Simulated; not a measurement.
# Se2NdRb, PBE: a self-consistent calculation at fixed positions

Program: an electronic-structure code (development build), plane waves with its own PAW datasets. The cell is strained, with displaced atoms. It was generated, and needn't be a real material.

## Input

Lengths are in Å, energies in eV and positions fractional. Keys for the starting density, mixing and convergence are left out.

```yaml
crystal:
  lattice:
    - [2.165611, 3.598759, -0.098257]
    - [-2.117513, 3.570989, 0.032601]
    - [-0.25486, -2.459099, 7.737886]
  atoms:
    - { symbol: Se, position: [0.27232, 0.136115, 0.703684] }
    - { symbol: Se, position: [0.763836, 0.82778, 0.324508] }
    - { symbol: Nd, position: [0.516811, 0.50626, 0.528299] }
    - { symbol: Rb, position: [0.052747, 0.984833, 0.001701] }
kpoints:
  mp_grid: { grid: [5, 5, 3], shift: [0.5, 0.5, 0.5] }
magnetization:
  spin_polarized: false
scf:
  occupations: { method: fermi_dirac }
  lower_state_search: "off"
hamiltonian:
  pseudopotentials: { kind: paw }
  xc: pbe
basis:
  ecutwfc: 420
```

## Result

- Free energy: -21540.9196 eV per cell, -5385.2299 eV per atom (its zero depends on the PAW datasets)
- Energy extrapolated to zero smearing: -21540.6083 eV per cell
- Valence electrons: 55
- k-points at the start of the run: 38
- Spin: not polarised

Electrons near each atom are the smooth valence density's integral over a sphere (radii in Å: Se 1.40, Nd 1.40, Rb 1.40). The spheres may overlap, only waves up to 11 Å⁻¹ are summed, and the values aren't ionic charges.

| Atom | Electrons |
|---|---|
| Se 1 | 15.26 |
| Se 2 | 15.12 |
| Nd 3 | 11.64 |
| Rb 4 | 7.50 |

Long-wave Fourier components of the smooth valence density, as its integral over the cell times exp(-iG·r), in electrons:

| h k l | d, Å | Re | Im |
|---|---|---|---|
| 0 0 1 | 7.704 | -15.4 | 3.02 |
| 0 0 2 | 3.852 | -4.68 | 0.14 |
| 0 1 0 | 3.633 | 10.9 | 2.39 |
| 1 0 0 | 3.612 | -3.77 | -0.76 |
| 1 0 -1 | 3.583 | -9.58 | -0.46 |
| 1 1 -1 | 3.551 | -7.65 | -1.79 |
| 0 1 -1 | 3.440 | -10.3 | -3.11 |
| 1 1 0 | 3.406 | -7.64 | -2.24 |
| 0 1 1 | 3.150 | 23.7 | -0.80 |
| 1 1 -2 | 3.070 | 32.4 | 4.38 |
| 1 0 1 | 3.028 | 30.7 | -7.44 |
| 1 0 -2 | 2.977 | 13.0 | -1.89 |
| 1 1 1 | 2.809 | 15.0 | -0.53 |
| 0 1 -2 | 2.807 | 1.18 | -0.48 |

This state isn't known to be the ground state.
